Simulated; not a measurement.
# Fe2F3I, PBE +U: a self-consistent calculation at fixed positions

Program: an electronic-structure code (development build), plane waves with its own PAW datasets. The cell is a crystal's, with a point defect. It was generated, and needn't be a real material.

## Input

Lengths are in Å, energies in eV and positions fractional. Keys for the starting density, mixing and convergence are left out.

```yaml
crystal:
  lattice:
    - [5.362692, -0.077594, 0.018385]
    - [-0.077594, 5.336336, -0.022284]
    - [0.012953, -0.0157, 3.830503]
  atoms:
    - { symbol: Fe, position: [0.007612, 0.005999, 0.993835] }
    - { symbol: Fe, position: [0.498411, 0.494876, 0.503106] }
    - { symbol: F, position: [0.3088, 0.311446, 0.008053] }
    - { symbol: I, position: [0.196822, 0.781793, 0.496224] }
    - { symbol: F, position: [0.70911, 0.698721, 0.984817] }
    - { symbol: F, position: [0.804706, 0.195663, 0.502163] }
kpoints:
  mp_grid: { grid: [4, 4, 5], shift: [0.5, 0.5, 0.5] }
magnetization:
  spin_polarized: true
scf:
  occupations: { method: fermi_dirac, width: 0.0574 }
hamiltonian:
  pseudopotentials: { kind: paw }
  xc: pbe
  hubbard:
    projectors: all-electron-ortho-atomic
    sites:
      - { species: Fe, l: d, u_eff: 5.16 }
      - { species: F, l: p, u_eff: 0.0 }
    v: [{ species: [Fe, F], l: [d, p], v: 1.55, r_cut: 2.71 }]
total_charge: -2
basis:
  ecutwfc: 420
```

## Result

- Free energy: -18880.0243 eV per cell, -3146.6707 eV per atom (its zero depends on the PAW datasets)
- Energy extrapolated to zero smearing: -18880.0243 eV per cell
- Valence electrons: 72
- k-points at the start of the run: 40
- Spin: collinear
- Total spin moment of the cell: about 0.0 μB

Electrons near each atom are the smooth valence density's integral over a sphere (radii in Å: Fe 1.40, F 0.96, I 1.40). The spheres may overlap, only waves up to 11 Å⁻¹ are summed, and the values aren't ionic charges. The spin moments are the program's own, from other spheres that don't overlap.

| Atom | Electrons | Spin moment, μB |
|---|---|---|
| Fe 1 | 15.57 | -2.62 |
| Fe 2 | 15.55 | 2.62 |
| F 3 | 6.70 | 0.01 |
| I 4 | 15.62 | -0.01 |
| F 5 | 6.70 | 0.01 |
| F 6 | 6.69 | -0.01 |

Long-wave Fourier components of the smooth valence density, as its integral over the cell times exp(-iG·r), in electrons:

| h k l | d, Å | Re | Im |
|---|---|---|---|
| 1 0 0 | 5.361 | 2.85 | -7.87 |
| 0 1 0 | 5.335 | 0.47 | 6.94 |
| 1 -1 0 | 3.837 | 22.7 | -3.04 |
| 0 0 1 | 3.830 | -6.13 | 0.82 |
| 1 1 0 | 3.728 | 33.8 | 1.85 |
| 1 0 1 | 3.126 | 13.6 | 4.51 |
| 0 1 -1 | 3.123 | 16.1 | -5.07 |
| 1 0 -1 | 3.107 | 15.7 | 4.20 |
| 0 1 1 | 3.099 | 15.2 | -4.74 |
| 1 -1 1 | 2.725 | 22.3 | 2.12 |
| 1 -1 -1 | 2.697 | 22.3 | 0.10 |
| 2 0 0 | 2.680 | 2.06 | -2.28 |
| 1 1 -1 | 2.673 | -22.8 | -2.13 |
| 1 1 1 | 2.670 | -21.7 | -1.60 |

This state isn't known to be the ground state.
